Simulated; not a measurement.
# SiB6N2, PBE: a self-consistent calculation at fixed positions

Program: an electronic-structure code (development build), plane waves with its own PAW datasets. The cell is a known structure type with other elements put in, at an estimated volume. It was generated, and needn't be a real material.

## Input

Lengths are in Å, energies in eV and positions fractional. Keys for the starting density, mixing and convergence are left out.

```yaml
crystal:
  lattice:
    - [5.169999, 0.0, 0.0]
    - [-2.585, 4.477354, 0.0]
    - [0.0, 0.0, 4.281406]
  atoms:
    - { symbol: Si, position: [0.0, 0.0, 0.0] }
    - { symbol: B, position: [0.136, 0.864, 0.2] }
    - { symbol: B, position: [0.136, 0.272, 0.2] }
    - { symbol: B, position: [0.728, 0.864, 0.2] }
    - { symbol: B, position: [0.864, 0.136, 0.8] }
    - { symbol: B, position: [0.272, 0.136, 0.8] }
    - { symbol: B, position: [0.864, 0.728, 0.8] }
    - { symbol: "N", position: [0.33333, 0.66667, 0.25] }
    - { symbol: "N", position: [0.66667, 0.33333, 0.75] }
kpoints:
  mp_grid: { grid: [4, 4, 4], shift: [0.0, 0.0, 0.0] }
magnetization:
  spin_polarized: false
scf:
  occupations: { method: cold, width: 0.0114 }
  lower_state_search: "off"
hamiltonian:
  pseudopotentials: { kind: paw }
  xc: pbe
basis:
  ecutwfc: 420
```

## Result

- Free energy: -2305.3251 eV per cell, -256.1472 eV per atom (its zero depends on the PAW datasets)
- Energy extrapolated to zero smearing: -2305.3249 eV per cell
- Valence electrons: 32
- k-points at the start of the run: 13
- Spin: not polarised

Electrons near each atom are the smooth valence density's integral over a sphere (radii in Å: Si 1.40, B 1.15, N 1.02). The spheres may overlap, only waves up to 11 Å⁻¹ are summed, and the values aren't ionic charges.

| Atom | Electrons |
|---|---|
| Si 1 | 8.67 |
| B 2 | 3.18 |
| B 3 | 3.18 |
| B 4 | 3.18 |
| B 5 | 3.18 |
| B 6 | 3.18 |
| B 7 | 3.18 |
| N 8 | 4.69 |
| N 9 | 4.69 |

Long-wave Fourier components of the smooth valence density, as its integral over the cell times exp(-iG·r), in electrons:

| h k l | d, Å | Re | Im |
|---|---|---|---|
| 0 1 0 | 4.477 | 3.16 | 0.00 |
| 1 0 0 | 4.477 | 3.16 | 0.00 |
| 1 -1 0 | 4.477 | 3.16 | 0.00 |
| 0 0 1 | 4.281 | 6.15 | 0.00 |
| 0 1 1 | 3.094 | 9.77 | 0.00 |
| 0 1 -1 | 3.094 | -4.49 | 0.00 |
| 1 0 1 | 3.094 | -4.49 | 0.00 |
| 1 0 -1 | 3.094 | 9.77 | 0.00 |
| 1 -1 1 | 3.094 | 9.77 | 0.00 |
| 1 -1 -1 | 3.094 | -4.49 | 0.00 |
| 1 -2 0 | 2.585 | 5.84 | 0.00 |
| 1 1 0 | 2.585 | 5.84 | 0.00 |
| 2 -1 0 | 2.585 | 5.84 | 0.00 |
| 0 2 0 | 2.239 | -3.56 | 0.00 |

This state isn't known to be the ground state.
